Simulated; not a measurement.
# GdCu2Si2, PBE +U: a self-consistent calculation at fixed positions

Program: an electronic-structure code (development build), plane waves with its own PAW datasets. The cell is a known structure type with other elements put in, then strained and with its atoms displaced. It was generated, and needn't be a real material.

## Input

Lengths are in Å, energies in eV and positions fractional. Keys for the starting density, mixing and convergence are left out.

```yaml
crystal:
  lattice:
    - [0.074635, 4.048686, 0.003339]
    - [4.106625, 0.074635, 0.066864]
    - [2.010451, 2.057657, -4.814138]
  atoms:
    - { symbol: Gd, position: [0.001227, 0.990577, 0.9998] }
    - { symbol: Cu, position: [0.763372, 0.223069, 0.486236] }
    - { symbol: Cu, position: [0.317637, 0.760524, 0.479092] }
    - { symbol: Si, position: [0.319133, 0.339041, 0.330504] }
    - { symbol: Si, position: [0.700049, 0.680562, 0.654723] }
kpoints:
  mp_grid: { grid: [5, 5, 4], shift: [0.5, 0.5, 0.0] }
magnetization:
  spin_polarized: false
scf:
  occupations: { method: cold, width: 0.0357 }
hamiltonian:
  pseudopotentials: { kind: paw }
  xc: pbe
  hubbard:
    projectors: all-electron-ortho-atomic
    sites:
      - { species: Cu, l: d, u_eff: 5.4 }
      - { species: Gd, l: f, u_eff: 7.4 }
basis:
  ecutwfc: 420
```

## Result

- Free energy: -23844.2881 eV per cell, -4768.8576 eV per atom (its zero depends on the PAW datasets)
- Energy extrapolated to zero smearing: -23844.2882 eV per cell
- Valence electrons: 64
- k-points at the start of the run: 51
- Spin: not polarised

Electrons near each atom are the smooth valence density's integral over a sphere (radii in Å: Gd 1.40, Cu 1.40, Si 1.40). The spheres may overlap, only waves up to 11 Å⁻¹ are summed, and the values aren't ionic charges.

| Atom | Electrons |
|---|---|
| Gd 1 | 15.97 |
| Cu 2 | 19.40 |
| Cu 3 | 19.37 |
| Si 4 | 3.92 |
| Si 5 | 3.92 |

Eigenvalues of the Hubbard occupation matrices (for one spin):

- Gd 1 4f: 0.00 0.00 0.00 0.97 0.98 0.98 0.98
- Cu 2 3d: 0.95 0.97 0.98 0.98 0.99
- Cu 3 3d: 0.95 0.97 0.98 0.98 0.99

Long-wave Fourier components of the smooth valence density, as its integral over the cell times exp(-iG·r), in electrons:

| h k l | d, Å | Re | Im |
|---|---|---|---|
| 0 0 1 | 4.847 | -22.1 | -3.81 |
| 0 1 0 | 3.824 | 14.6 | 1.06 |
| 1 0 0 | 3.735 | 5.96 | 1.35 |
| 0 1 1 | 3.735 | 7.69 | 0.30 |
| 1 0 1 | 3.733 | 15.0 | -0.73 |
| 1 1 1 | 2.935 | -15.3 | 3.03 |
| 1 -1 0 | 2.830 | -15.1 | 7.94 |
| 0 1 -1 | 2.580 | 6.69 | 0.60 |
| 1 1 0 | 2.538 | 33.5 | -4.62 |
| 1 0 -1 | 2.526 | 14.9 | -2.01 |
| 1 0 2 | 2.524 | 6.78 | 0.13 |
| 0 1 2 | 2.499 | 11.9 | 1.09 |
| 1 1 2 | 2.485 | 34.1 | 0.86 |
| 1 -1 1 | 2.468 | 34.2 | -5.82 |

This state isn't known to be the ground state.
